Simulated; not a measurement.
# Tl4Hg2S4, a composed functional: a self-consistent calculation at fixed positions

Program: an electronic-structure code (development build), plane waves with its own PAW datasets. The cell is a known structure type with other elements put in, then strained and with its atoms displaced. It was generated, and needn't be a real material.

## Input

Lengths are in Å, energies in eV and positions fractional. Keys for the starting density, mixing and convergence are left out.

```yaml
crystal:
  lattice:
    - [4.210142, 0.034043, 0.02413]
    - [0.067465, 8.343471, 0.019054]
    - [-1.981647, -0.001356, 6.622442]
  atoms:
    - { symbol: Tl, position: [0.661018, 0.104186, 0.417722] }
    - { symbol: Tl, position: [0.374639, 0.657817, 0.102634] }
    - { symbol: Tl, position: [0.405575, 0.838659, 0.576439] }
    - { symbol: Tl, position: [0.58544, 0.357916, 0.911012] }
    - { symbol: Hg, position: [0.011087, 0.018737, 0.022972] }
    - { symbol: Hg, position: [0.950836, 0.49375, 0.489893] }
    - { symbol: S, position: [0.212014, 0.383914, 0.234013] }
    - { symbol: S, position: [0.804167, 0.888078, 0.264979] }
    - { symbol: S, position: [0.820799, 0.630659, 0.770043] }
    - { symbol: S, position: [0.255979, 0.139958, 0.752924] }
kpoints:
  mp_grid: { grid: [5, 2, 3], shift: [0.0, 0.0, 0.0] }
magnetization:
  spin_polarized: false
scf:
  occupations: { method: fermi_dirac }
hamiltonian:
  pseudopotentials: { kind: paw }
  xc: { exchange: slater, correlation: vwn5 }
basis:
  ecutwfc: 420
```

## Result

- Free energy: -75113.7093 eV per cell, -7511.3709 eV per atom (its zero depends on the PAW datasets)
- Energy extrapolated to zero smearing: -75113.6497 eV per cell
- Valence electrons: 116
- k-points at the start of the run: 16
- Spin: not polarised

Electrons near each atom are the smooth valence density's integral over a sphere (radii in Å: Tl 1.40, Hg 1.40, S 1.32). The spheres may overlap, only waves up to 11 Å⁻¹ are summed, and the values aren't ionic charges.

| Atom | Electrons |
|---|---|
| Tl 1 | 11.50 |
| Tl 2 | 11.34 |
| Tl 3 | 11.36 |
| Tl 4 | 11.38 |
| Hg 5 | 18.61 |
| Hg 6 | 18.58 |
| S 7 | 5.21 |
| S 8 | 5.54 |
| S 9 | 5.30 |
| S 10 | 5.28 |

Long-wave Fourier components of the smooth valence density, as its integral over the cell times exp(-iG·r), in electrons:

| h k l | d, Å | Re | Im |
|---|---|---|---|
| 0 1 0 | 8.343 | 1.46 | 0.25 |
| 0 0 1 | 6.634 | -0.61 | -4.87 |
| 0 1 1 | 5.203 | 12.5 | -6.77 |
| 0 1 -1 | 5.181 | 8.40 | -0.57 |
| 0 2 0 | 4.171 | 23.2 | -2.46 |
| 1 0 0 | 4.040 | 7.12 | 3.84 |
| 1 0 -1 | 3.984 | -0.33 | -4.18 |
| 1 1 0 | 3.660 | 7.50 | -4.39 |
| 1 1 -1 | 3.615 | 25.8 | 7.26 |
| 1 -1 0 | 3.612 | -6.94 | 2.24 |
| 1 -1 -1 | 3.576 | 21.8 | -1.72 |
| 0 2 1 | 3.538 | -6.18 | -9.90 |
| 0 2 -1 | 3.524 | -0.08 | 2.57 |
| 0 0 2 | 3.317 | 28.1 | -1.48 |

This state isn't known to be the ground state.
